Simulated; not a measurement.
# NaF2H, r2SCAN: a self-consistent calculation at fixed positions

Program: an electronic-structure code (development build), plane waves with its own PAW datasets. The cell is strained, with displaced atoms. It was generated, and needn't be a real material.

## Input

Lengths are in Å, energies in eV and positions fractional. Keys for the starting density, mixing and convergence are left out.

```yaml
crystal:
  lattice:
    - [0.064253, -1.956322, 3.087614]
    - [1.149103, -1.459158, -3.03335]
    - [5.256548, 0.000878, 0.112176]
  atoms:
    - { symbol: Na, position: [0.014876, 0.017301, 0.006974] }
    - { symbol: F, position: [0.584003, 0.203375, 0.243792] }
    - { symbol: F, position: [0.472189, 0.83935, 0.768882] }
    - { symbol: H, position: [0.515336, 0.989197, 0.516255] }
kpoints:
  mp_grid: { grid: [6, 6, 4], shift: [0.5, 0.0, 0.5] }
magnetization:
  spin_polarized: false
scf:
  occupations: { method: fermi_dirac }
  lower_state_search: "off"
hamiltonian:
  pseudopotentials: { kind: paw }
  xc: r2scan
basis:
  ecutwfc: 500
```

## Result

- Free energy: -3127.2385 eV per cell, -781.8096 eV per atom (its zero depends on the PAW datasets)
- Energy extrapolated to zero smearing: -3127.2385 eV per cell
- Valence electrons: 24
- k-points at the start of the run: 72
- Spin: not polarised

Electrons near each atom are the smooth valence density's integral over a sphere (radii in Å: Na 1.40, F 0.96, H 0.66). The spheres may overlap, only waves up to 11 Å⁻¹ are summed, and the values aren't ionic charges.

| Atom | Electrons |
|---|---|
| Na 1 | 8.28 |
| F 2 | 6.72 |
| F 3 | 6.73 |
| H 4 | 0.59 |

Long-wave Fourier components of the smooth valence density, as its integral over the cell times exp(-iG·r), in electrons:

| h k l | d, Å | Re | Im |
|---|---|---|---|
| 0 0 1 | 4.879 | 8.09 | -0.35 |
| 1 0 0 | 3.095 | -4.12 | 1.28 |
| 1 -1 0 | 3.069 | -1.57 | 0.49 |
| 0 1 1 | 3.009 | -3.38 | 0.67 |
| 1 0 1 | 2.929 | 9.84 | -1.61 |
| 0 1 0 | 2.869 | 11.4 | -1.30 |
| 1 -1 -1 | 2.829 | 13.9 | 0.33 |
| 0 0 2 | 2.439 | -3.19 | 0.16 |
| 1 -1 1 | 2.416 | -0.93 | 0.35 |
| 1 0 -1 | 2.382 | 2.43 | 0.24 |
| 0 1 2 | 2.335 | 1.13 | -0.13 |
| 1 0 2 | 2.168 | 13.6 | -3.09 |
| 0 1 -1 | 2.149 | 13.4 | -1.18 |
| 1 -1 -2 | 2.095 | 12.0 | 0.80 |

This state isn't known to be the ground state.
